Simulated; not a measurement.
# Mo7Pt14, r2SCAN: a self-consistent calculation at fixed positions

Program: an electronic-structure code (development build), plane waves with its own PAW datasets. The cell is a slab in vacuum. It was generated, and needn't be a real material.

## Input

Lengths are in Å, energies in eV and positions fractional. Keys for the starting density, mixing and convergence are left out.

```yaml
crystal:
  lattice:
    - [4.945224, 0.0, 0.0]
    - [0.798285, -2.719196, 0.0]
    - [0.0, 0.0, 35.873552]
  atoms:
    - { symbol: Mo, position: [0.829332, 0.11406, 0.046677] }
    - { symbol: Mo, position: [0.482098, 0.313903, 0.146332] }
    - { symbol: Mo, position: [0.152897, 0.497562, 0.242639] }
    - { symbol: Mo, position: [0.79412, 0.714161, 0.34103] }
    - { symbol: Mo, position: [0.464835, 0.931743, 0.437594] }
    - { symbol: Mo, position: [0.112127, 0.146919, 0.535154] }
    - { symbol: Mo, position: [0.766645, 0.344378, 0.634853] }
    - { symbol: Pt, position: [0.415419, 0.79968, 0.08292] }
    - { symbol: Pt, position: [0.078869, 0.023596, 0.180548] }
    - { symbol: Pt, position: [0.719359, 0.232183, 0.278684] }
    - { symbol: Pt, position: [0.386961, 0.441609, 0.376637] }
    - { symbol: Pt, position: [0.045405, 0.632763, 0.472835] }
    - { symbol: Pt, position: [0.713976, 0.834357, 0.570726] }
    - { symbol: Pt, position: [0.341476, 0.074181, 0.66919] }
    - { symbol: Pt, position: [0.236637, 0.379119, 0.014555] }
    - { symbol: Pt, position: [0.913477, 0.588739, 0.111536] }
    - { symbol: Pt, position: [0.534731, 0.819152, 0.209266] }
    - { symbol: Pt, position: [0.212951, 0.01569, 0.308531] }
    - { symbol: Pt, position: [0.877041, 0.196727, 0.405061] }
    - { symbol: Pt, position: [0.544764, 0.397203, 0.50115] }
    - { symbol: Pt, position: [0.183286, 0.619592, 0.601906] }
kpoints:
  mp_grid: { grid: [4, 7, 1], shift: [0.0, 0.5, 0.0] }
magnetization:
  spin_polarized: false
scf:
  occupations: { method: fermi_dirac }
  lower_state_search: "off"
hamiltonian:
  pseudopotentials: { kind: paw }
  xc: r2scan
basis:
  ecutwfc: 500
```

## Result

- Free energy: -210288.2377 eV per cell, -10013.7256 eV per atom (its zero depends on the PAW datasets)
- Energy extrapolated to zero smearing: -210287.9999 eV per cell
- Valence electrons: 350
- k-points at the start of the run: 15
- Spin: not polarised

Electrons near each atom are the smooth valence density's integral over a sphere (radii in Å: Mo 1.40, Pt 1.40). The spheres may overlap, only waves up to 11 Å⁻¹ are summed, and the values aren't ionic charges.

| Atom | Electrons |
|---|---|
| Mo 1 | 12.51 |
| Mo 2 | 12.72 |
| Mo 3 | 12.74 |
| Mo 4 | 12.72 |
| Mo 5 | 12.75 |
| Mo 6 | 12.67 |
| Mo 7 | 12.51 |
| Pt 8 | 17.15 |
| Pt 9 | 17.30 |
| Pt 10 | 17.15 |
| Pt 11 | 17.24 |
| Pt 12 | 17.20 |
| Pt 13 | 17.19 |
| Pt 14 | 16.84 |
| Pt 15 | 16.88 |
| Pt 16 | 17.12 |
| Pt 17 | 17.34 |
| Pt 18 | 17.16 |
| Pt 19 | 17.22 |
| Pt 20 | 17.16 |
| Pt 21 | 17.16 |

Long-wave Fourier components of the smooth valence density, as its integral over the cell times exp(-iG·r), in electrons:

| h k l | d, Å | Re | Im |
|---|---|---|---|
| 0 0 1 | 35.874 | -73.8 | -114 |
| 0 0 2 | 17.937 | 29.9 | -65.4 |
| 0 0 3 | 11.958 | 8.88 | -3.28 |
| 0 0 4 | 8.968 | -18.7 | -18.1 |
| 0 0 5 | 7.175 | 7.99 | -27.3 |
| 0 0 6 | 5.979 | 8.39 | -1.96 |
| 0 0 7 | 5.125 | -8.68 | -7.94 |
| 1 0 0 | 4.745 | -3.19 | -17.6 |
| 1 0 1 | 4.704 | 3.22 | -8.81 |
| 1 0 -1 | 4.704 | -1.93 | -7.75 |
| 1 0 2 | 4.587 | -0.91 | 2.20 |
| 1 0 -2 | 4.587 | 15.7 | -0.66 |
| 0 0 8 | 4.484 | 1.17 | -10.1 |
| 1 0 3 | 4.410 | -0.05 | -1.47 |

This state isn't known to be the ground state.
